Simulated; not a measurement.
# La2Br6, r2SCAN: a self-consistent calculation at fixed positions

Program: an electronic-structure code (development build), plane waves with its own PAW datasets. The cell is a known structure type with other elements put in, at an estimated volume. It was generated, and needn't be a real material.

## Input

Lengths are in Å, energies in eV and positions fractional. Keys for the starting density, mixing and convergence are left out.

```yaml
crystal:
  lattice:
    - [4.059343, 7.030985, 0.0]
    - [-4.059343, 7.030985, 0.0]
    - [0.0, 0.0, 4.493632]
  atoms:
    - { symbol: La, position: [0.3333, 0.3334, 0.25] }
    - { symbol: La, position: [0.6666, 0.6667, 0.75] }
    - { symbol: Br, position: [0.375, 0.917, 0.25] }
    - { symbol: Br, position: [0.083, 0.292, 0.75] }
    - { symbol: Br, position: [0.708, 0.375, 0.25] }
    - { symbol: Br, position: [0.625, 0.083, 0.75] }
    - { symbol: Br, position: [0.917, 0.708, 0.25] }
    - { symbol: Br, position: [0.292, 0.625, 0.75] }
kpoints:
  mp_grid: { grid: [3, 3, 4], shift: [0.0, 0.0, 0.0] }
magnetization:
  spin_polarized: false
scf:
  occupations: { method: fermi_dirac }
  lower_state_search: "off"
hamiltonian:
  pseudopotentials: { kind: paw }
  xc: r2scan
basis:
  ecutwfc: 500
```

## Result

- Free energy: -29304.7857 eV per cell, -3663.0982 eV per atom (its zero depends on the PAW datasets)
- Energy extrapolated to zero smearing: -29304.7857 eV per cell
- Valence electrons: 64
- k-points at the start of the run: 15
- Spin: not polarised

Electrons near each atom are the smooth valence density's integral over a sphere (radii in Å: La 1.40, Br 1.40). The spheres may overlap, only waves up to 11 Å⁻¹ are summed, and the values aren't ionic charges.

| Atom | Electrons |
|---|---|
| La 1 | 7.99 |
| La 2 | 7.99 |
| Br 3 | 6.12 |
| Br 4 | 6.12 |
| Br 5 | 6.12 |
| Br 6 | 6.12 |
| Br 7 | 6.12 |
| Br 8 | 6.12 |

Long-wave Fourier components of the smooth valence density, as its integral over the cell times exp(-iG·r), in electrons:

| h k l | d, Å | Re | Im |
|---|---|---|---|
| 0 1 0 | 7.031 | -9.78 | 0.00 |
| 1 0 0 | 7.031 | -9.78 | 0.00 |
| 1 1 0 | 7.031 | -9.77 | 0.00 |
| 1 -1 0 | 4.059 | 1.21 | 0.01 |
| 1 2 0 | 4.059 | 1.21 | 0.00 |
| 2 1 0 | 4.059 | 1.21 | 0.00 |
| 0 1 1 | 3.786 | -3.15 | 0.00 |
| 0 1 -1 | 3.786 | 3.15 | 0.00 |
| 1 0 1 | 3.786 | -3.15 | 0.00 |
| 1 0 -1 | 3.786 | 3.15 | 0.00 |
| 1 1 1 | 3.786 | 3.16 | 0.00 |
| 1 1 -1 | 3.786 | -3.16 | 0.00 |
| 0 2 0 | 3.515 | -7.42 | 0.00 |
| 2 0 0 | 3.515 | -7.42 | 0.00 |

This state isn't known to be the ground state.
